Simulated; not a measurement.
# Pt4Ho2, r2SCAN: a self-consistent calculation at fixed positions

Program: an electronic-structure code (development build), plane waves with its own PAW datasets. The cell is a slab in vacuum. It was generated, and needn't be a real material.

## Input

Lengths are in Å, energies in eV and positions fractional. Keys for the starting density, mixing and convergence are left out.

```yaml
crystal:
  lattice:
    - [5.412214, 0.0, 0.0]
    - [2.678423, -4.739916, 0.0]
    - [0.0, 0.0, 16.531731]
  atoms:
    - { symbol: Pt, position: [0.754647, 0.646777, 0.05274] }
    - { symbol: Pt, position: [0.192698, 0.685377, 0.052385] }
    - { symbol: Pt, position: [0.67791, 0.175972, 0.052777] }
    - { symbol: Pt, position: [0.886472, 0.822589, 0.183661] }
    - { symbol: Ho, position: [0.173509, 0.181183, 0.144184], spin: 4.0 }
    - { symbol: Ho, position: [0.469964, 0.53105, 0.228204], spin: -4.0 }
kpoints:
  mp_grid: { grid: [4, 4, 1], shift: [0.0, 0.5, 0.0] }
magnetization:
  spin_polarized: true
scf:
  occupations: { method: fermi_dirac }
hamiltonian:
  pseudopotentials: { kind: paw }
  xc: r2scan
basis:
  ecutwfc: 500
```

## Result

- Free energy: -72812.1486 eV per cell, -12135.3581 eV per atom (its zero depends on the PAW datasets)
- Energy extrapolated to zero smearing: -72812.0517 eV per cell
- Valence electrons: 114
- k-points at the start of the run: 8
- Spin: collinear
- Total spin moment of the cell: about 0.2 μB

Electrons near each atom are the smooth valence density's integral over a sphere (radii in Å: Pt 1.40, Ho 1.40). The spheres may overlap, only waves up to 11 Å⁻¹ are summed, and the values aren't ionic charges. The spin moments are the program's own, from other spheres that don't overlap.

| Atom | Electrons | Spin moment, μB |
|---|---|---|
| Pt 1 | 17.04 | 0.00 |
| Pt 2 | 17.04 | 0.00 |
| Pt 3 | 16.93 | 0.00 |
| Pt 4 | 17.02 | 0.01 |
| Ho 5 | 18.77 | 3.76 |
| Ho 6 | 18.76 | -3.53 |

Long-wave Fourier components of the smooth valence density, as its integral over the cell times exp(-iG·r), in electrons:

| h k l | d, Å | Re | Im |
|---|---|---|---|
| 0 0 1 | 16.532 | 72.9 | -69.9 |
| 0 0 2 | 8.266 | 5.04 | -67.5 |
| 0 0 3 | 5.511 | -13.0 | -24.7 |
| 0 1 0 | 4.740 | -11.0 | 13.1 |
| 1 0 0 | 4.712 | 1.64 | 5.44 |
| 1 1 0 | 4.688 | 10.2 | 13.9 |
| 0 1 1 | 4.556 | 4.07 | 14.8 |
| 0 1 -1 | 4.556 | -9.96 | 0.02 |
| 1 0 1 | 4.532 | 4.51 | 7.49 |
| 1 0 -1 | 4.532 | 7.59 | 6.87 |
| 1 1 1 | 4.510 | 8.11 | 2.17 |
| 1 1 -1 | 4.510 | -4.97 | 17.1 |
| 0 0 4 | 4.133 | 8.13 | -10.2 |
| 0 1 2 | 4.112 | 6.10 | -0.99 |

This state isn't known to be the ground state. An open f shell has many self-consistent states, and a run often ends in a higher one.
